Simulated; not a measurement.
# LuKS2, PBE: a self-consistent calculation at fixed positions

Program: an electronic-structure code (development build), plane waves with its own PAW datasets. The cell matches entry 2105802 of the Crystallography Open Database, at 1.030 times its volume per atom.

## Input

Lengths are in Å, energies in eV and positions fractional. Keys for the starting density, mixing and convergence are left out.

```yaml
crystal:
  lattice:
    - [3.98847, 0.0, 0.0]
    - [-1.994235, 3.454122, 0.0]
    - [-1.994235, 1.151374, 7.363196]
  atoms:
    - { symbol: Lu, position: [0.5, 0.5, 0.5] }
    - { symbol: K, position: [0.0, 0.0, 0.0] }
    - { symbol: S, position: [0.23369, 0.76631, 0.70107] }
    - { symbol: S, position: [0.76631, 0.23369, 0.29893] }
kpoints:
  mp_grid: { grid: [5, 5, 3], shift: [0.0, 0.0, 0.0] }
magnetization:
  spin_polarized: false
scf:
  occupations: { method: fermi_dirac, width: 0.1166 }
  lower_state_search: "off"
hamiltonian:
  pseudopotentials: { kind: paw }
  xc: pbe
basis:
  ecutwfc: 420
```

## Result

- Free energy: -18081.7564 eV per cell, -4520.4391 eV per atom (its zero depends on the PAW datasets)
- Energy extrapolated to zero smearing: -18081.7564 eV per cell
- Valence electrons: 46
- k-points at the start of the run: 24
- Spin: not polarised

Electrons near each atom are the smooth valence density's integral over a sphere (radii in Å: Lu 1.40, K 1.40, S 1.32). The spheres may overlap, only waves up to 11 Å⁻¹ are summed, and the values aren't ionic charges.

| Atom | Electrons |
|---|---|
| Lu 1 | 22.78 |
| K 2 | 7.86 |
| S 3 | 5.40 |
| S 4 | 5.40 |

Long-wave Fourier components of the smooth valence density, as its integral over the cell times exp(-iG·r), in electrons:

| h k l | d, Å | Re | Im |
|---|---|---|---|
| 0 0 1 | 7.363 | -18.4 | 0.00 |
| 0 0 2 | 3.682 | 19.0 | 0.00 |
| 0 1 0 | 3.413 | -12.0 | 0.00 |
| 1 0 0 | 3.413 | -12.0 | 0.00 |
| 1 -1 -1 | 3.413 | -12.0 | 0.00 |
| 0 1 1 | 3.297 | 17.4 | 0.00 |
| 1 0 -1 | 3.297 | 17.4 | 0.00 |
| 1 -1 0 | 3.297 | 17.4 | 0.00 |
| 0 1 -1 | 2.929 | 26.6 | 0.00 |
| 1 0 1 | 2.929 | 26.6 | 0.00 |
| 1 -1 -2 | 2.929 | 26.6 | 0.00 |
| 0 1 2 | 2.721 | -9.40 | 0.00 |
| 1 0 -2 | 2.721 | -9.40 | 0.00 |
| 1 -1 1 | 2.721 | -9.40 | 0.00 |

This state isn't known to be the ground state.
